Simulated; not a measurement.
# Pb2Ti2O6, PBE +U: a self-consistent calculation at fixed positions

Program: an electronic-structure code (development build), plane waves with its own PAW datasets. The cell matches entry 2107521 of the Crystallography Open Database, at 0.977 times its volume per atom.

## Input

Lengths are in Å, energies in eV and positions fractional. Keys for the starting density, mixing and convergence are left out.

```yaml
crystal:
  lattice:
    - [3.86836784, 3.86836784, 0.0]
    - [0.0, 3.86836784, 4.11708548]
    - [3.86836784, 0.0, 4.11708548]
  atoms:
    - { symbol: Pb, position: [0.0, 0.0, 0.0] }
    - { symbol: Pb, position: [0.5, 0.5, 0.5] }
    - { symbol: Ti, position: [0.2309, 0.2691, 0.2691] }
    - { symbol: Ti, position: [0.7309, 0.7691, 0.7691] }
    - { symbol: O, position: [0.4435, 0.0565, 0.0565] }
    - { symbol: O, position: [0.9435, 0.5565, 0.5565] }
    - { symbol: O, position: [0.4425, 0.5575, 0.0575] }
    - { symbol: O, position: [0.9425, 0.0575, 0.5575] }
    - { symbol: O, position: [0.4425, 0.0575, 0.5575] }
    - { symbol: O, position: [0.9425, 0.5575, 0.0575] }
kpoints:
  mp_grid: { grid: [4, 4, 4], shift: [0.0, 0.0, 0.0] }
magnetization:
  spin_polarized: true
scf:
  occupations: { method: fermi_dirac }
hamiltonian:
  pseudopotentials: { kind: paw }
  xc: pbe
  hubbard:
    projectors: all-electron-ortho-atomic
    sites: [{ species: Ti, l: d, u_eff: 3.02 }]
basis:
  ecutwfc: 420
```

## Result

- Free energy: -32219.4994 eV per cell, -3221.9499 eV per atom (its zero depends on the PAW datasets)
- Energy extrapolated to zero smearing: -32219.4994 eV per cell
- Valence electrons: 88
- k-points at the start of the run: 13
- Spin: collinear, with every site's spin moment under 0.01 μB

Electrons near each atom are the smooth valence density's integral over a sphere (radii in Å: Pb 1.40, Ti 1.40, O 0.95). The spheres may overlap, only waves up to 11 Å⁻¹ are summed, and the values aren't ionic charges.

| Atom | Electrons |
|---|---|
| Pb 1 | 11.87 |
| Pb 2 | 11.87 |
| Ti 3 | 12.14 |
| Ti 4 | 12.14 |
| O 5 | 5.73 |
| O 6 | 5.73 |
| O 7 | 5.74 |
| O 8 | 5.74 |
| O 9 | 5.74 |
| O 10 | 5.74 |

Long-wave Fourier components of the smooth valence density, as its integral over the cell times exp(-iG·r), in electrons:

| h k l | d, Å | Re | Im |
|---|---|---|---|
| 0 1 1 | 4.117 | -5.48 | 11.0 |
| 1 0 1 | 3.868 | -8.59 | 0.00 |
| 1 1 0 | 3.868 | -8.59 | 0.00 |
| 1 0 -1 | 2.819 | 20.6 | -2.40 |
| 1 1 2 | 2.819 | 20.6 | 2.40 |
| 1 2 1 | 2.819 | 20.6 | 2.40 |
| 1 -1 0 | 2.819 | 20.6 | -2.40 |
| 2 1 1 | 2.735 | 18.2 | 0.00 |
| 0 1 -1 | 2.735 | 18.2 | 0.00 |
| 0 0 2 | 2.278 | 16.0 | -11.6 |
| 0 2 0 | 2.278 | 16.0 | -11.6 |
| 2 0 0 | 2.278 | 16.0 | 11.6 |
| 2 2 2 | 2.278 | 16.0 | -11.6 |
| 0 2 2 | 2.058 | 20.2 | -23.5 |

This state isn't known to be the ground state.
